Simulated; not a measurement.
# O2Bi2F2Ca2Mg, PBE: a self-consistent calculation at fixed positions

Program: an electronic-structure code (development build), plane waves with its own PAW datasets. The cell is a crystal's, with a point defect. It was generated, and needn't be a real material.

## Input

Lengths are in Å, energies in eV and positions fractional. Keys for the starting density, mixing and convergence are left out.

```yaml
crystal:
  lattice:
    - [2.798786, 2.75329, 0.070374]
    - [2.859143, -2.813647, -0.021626]
    - [-0.123598, -0.233261, -14.32275]
  atoms:
    - { symbol: O, position: [0.267952, 0.252383, 0.999962] }
    - { symbol: O, position: [0.753766, 0.746132, 0.004961] }
    - { symbol: Bi, position: [0.247783, 0.752015, 0.906226] }
    - { symbol: Bi, position: [0.735934, 0.259821, 0.099923] }
    - { symbol: F, position: [0.262216, 0.253971, 0.505153] }
    - { symbol: F, position: [0.752555, 0.744428, 0.504874] }
    - { symbol: Ca, position: [0.247283, 0.756749, 0.603815] }
    - { symbol: Ca, position: [0.736462, 0.249211, 0.396696] }
    - { symbol: Mg, position: [0.271512, 0.715355, 0.198196] }
kpoints:
  mp_grid: { grid: [5, 5, 2], shift: [0.5, 0.5, 0.5] }
magnetization:
  spin_polarized: false
scf:
  occupations: { method: fermi_dirac }
  lower_state_search: "off"
hamiltonian:
  pseudopotentials: { kind: paw }
  xc: pbe
basis:
  ecutwfc: 420
```

## Result

- Free energy: -33104.5553 eV per cell, -3678.2839 eV per atom (its zero depends on the PAW datasets)
- Energy extrapolated to zero smearing: -33104.4987 eV per cell
- Valence electrons: 86
- k-points at the start of the run: 25
- Spin: not polarised

Electrons near each atom are the smooth valence density's integral over a sphere (radii in Å: O 0.95, Bi 1.40, F 0.96, Ca 1.40, Mg 1.40). The spheres may overlap, only waves up to 11 Å⁻¹ are summed, and the values aren't ionic charges.

| Atom | Electrons |
|---|---|
| O 1 | 5.55 |
| O 2 | 5.54 |
| Bi 3 | 12.56 |
| Bi 4 | 12.72 |
| F 5 | 6.69 |
| F 6 | 6.70 |
| Ca 7 | 8.31 |
| Ca 8 | 8.29 |
| Mg 9 | 8.81 |

Long-wave Fourier components of the smooth valence density, as its integral over the cell times exp(-iG·r), in electrons:

| h k l | d, Å | Re | Im |
|---|---|---|---|
| 0 0 1 | 14.315 | 9.62 | -9.47 |
| 0 0 2 | 7.158 | 31.1 | -7.14 |
| 0 0 3 | 4.772 | -9.12 | 5.64 |
| 0 1 0 | 4.011 | -2.48 | 7.60 |
| 1 0 0 | 3.924 | -3.08 | -7.67 |
| 0 1 1 | 3.873 | -12.8 | 4.81 |
| 0 1 -1 | 3.851 | 10.7 | 0.45 |
| 1 0 -1 | 3.819 | -12.5 | -4.60 |
| 1 0 1 | 3.750 | 11.0 | -0.69 |
| 0 0 4 | 3.579 | -1.01 | 6.32 |
| 0 1 2 | 3.516 | 0.41 | -3.75 |
| 1 0 -2 | 3.494 | -1.04 | 4.37 |
| 0 1 -2 | 3.482 | 0.99 | -6.60 |
| 1 0 2 | 3.390 | 0.38 | 6.09 |

This state isn't known to be the ground state.
